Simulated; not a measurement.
# CuC2N2S2, r2SCAN +U: a self-consistent calculation at fixed positions

Program: an electronic-structure code (development build), plane waves with its own PAW datasets. The cell matches entry 1559345 of the Crystallography Open Database, at 0.993 times its volume per atom.

## Input

Lengths are in Å, energies in eV and positions fractional. Keys for the starting density, mixing and convergence are left out.

```yaml
crystal:
  lattice:
    - [3.90612921, 0.0, 0.0]
    - [-2.24977785, 5.17421773, 0.0]
    - [0.51994143, 1.10231573, 5.92847943]
  atoms:
    - { symbol: Cu, position: [0.0, 0.0, 0.0] }
    - { symbol: C, position: [0.73998, 0.51547, 0.78756] }
    - { symbol: C, position: [0.26002, 0.48453, 0.21244] }
    - { symbol: "N", position: [0.12878, 0.28463, 0.15861] }
    - { symbol: "N", position: [0.87122, 0.71537, 0.84139] }
    - { symbol: S, position: [0.54961, 0.22294, 0.71543] }
    - { symbol: S, position: [0.45039, 0.77706, 0.28457] }
kpoints:
  mp_grid: { grid: [5, 4, 3], shift: [0.0, 0.0, 0.5] }
magnetization:
  spin_polarized: false
scf:
  occupations: { method: fermi_dirac }
  lower_state_search: "off"
hamiltonian:
  pseudopotentials: { kind: paw }
  xc: r2scan
  hubbard:
    projectors: all-electron-ortho-atomic
    sites: [{ species: Cu, l: d, u_eff: 4.82 }]
basis:
  ecutwfc: 500
```

## Result

- Free energy: -9712.9757 eV per cell, -1387.5680 eV per atom (its zero depends on the PAW datasets)
- Energy extrapolated to zero smearing: -9712.9333 eV per cell
- Valence electrons: 49
- k-points at the start of the run: 31
- Spin: not polarised

Electrons near each atom are the smooth valence density's integral over a sphere (radii in Å: Cu 1.40, C 1.06, N 1.02, S 1.32). The spheres may overlap, only waves up to 11 Å⁻¹ are summed, and the values aren't ionic charges.

| Atom | Electrons |
|---|---|
| Cu 1 | 18.91 |
| C 2 | 4.92 |
| C 3 | 4.92 |
| N 4 | 5.45 |
| N 5 | 5.45 |
| S 6 | 5.60 |
| S 7 | 5.60 |

Eigenvalues of the Hubbard occupation matrices (for one spin):

- Cu 1 3d: 0.82 0.99 0.99 0.99 1.00

Long-wave Fourier components of the smooth valence density, as the integral over the cell of the density times exp(-iG·r), in electrons:

| h k l | d, Å | Re | Im |
|---|---|---|---|
| 0 0 1 | 5.928 | 21.9 | 0.00 |
| 0 1 0 | 5.087 | 10.3 | 0.00 |
| 0 1 1 | 4.265 | 14.1 | 0.00 |
| 1 -1 0 | 3.719 | 17.8 | 0.00 |
| 0 1 -1 | 3.553 | 13.6 | 0.00 |
| 1 0 0 | 3.540 | 14.2 | 0.00 |
| 1 0 1 | 3.267 | 8.05 | 0.00 |
| 1 -1 1 | 3.189 | 31.8 | 0.00 |
| 1 -1 -1 | 3.113 | 3.56 | 0.00 |
| 0 0 2 | 2.964 | 3.33 | 0.00 |
| 1 0 -1 | 2.854 | 26.9 | 0.00 |
| 0 1 2 | 2.793 | 9.87 | 0.00 |
| 1 -2 0 | 2.653 | 10.3 | 0.00 |
| 0 2 0 | 2.543 | 7.95 | 0.00 |

This state isn't known to be the ground state.
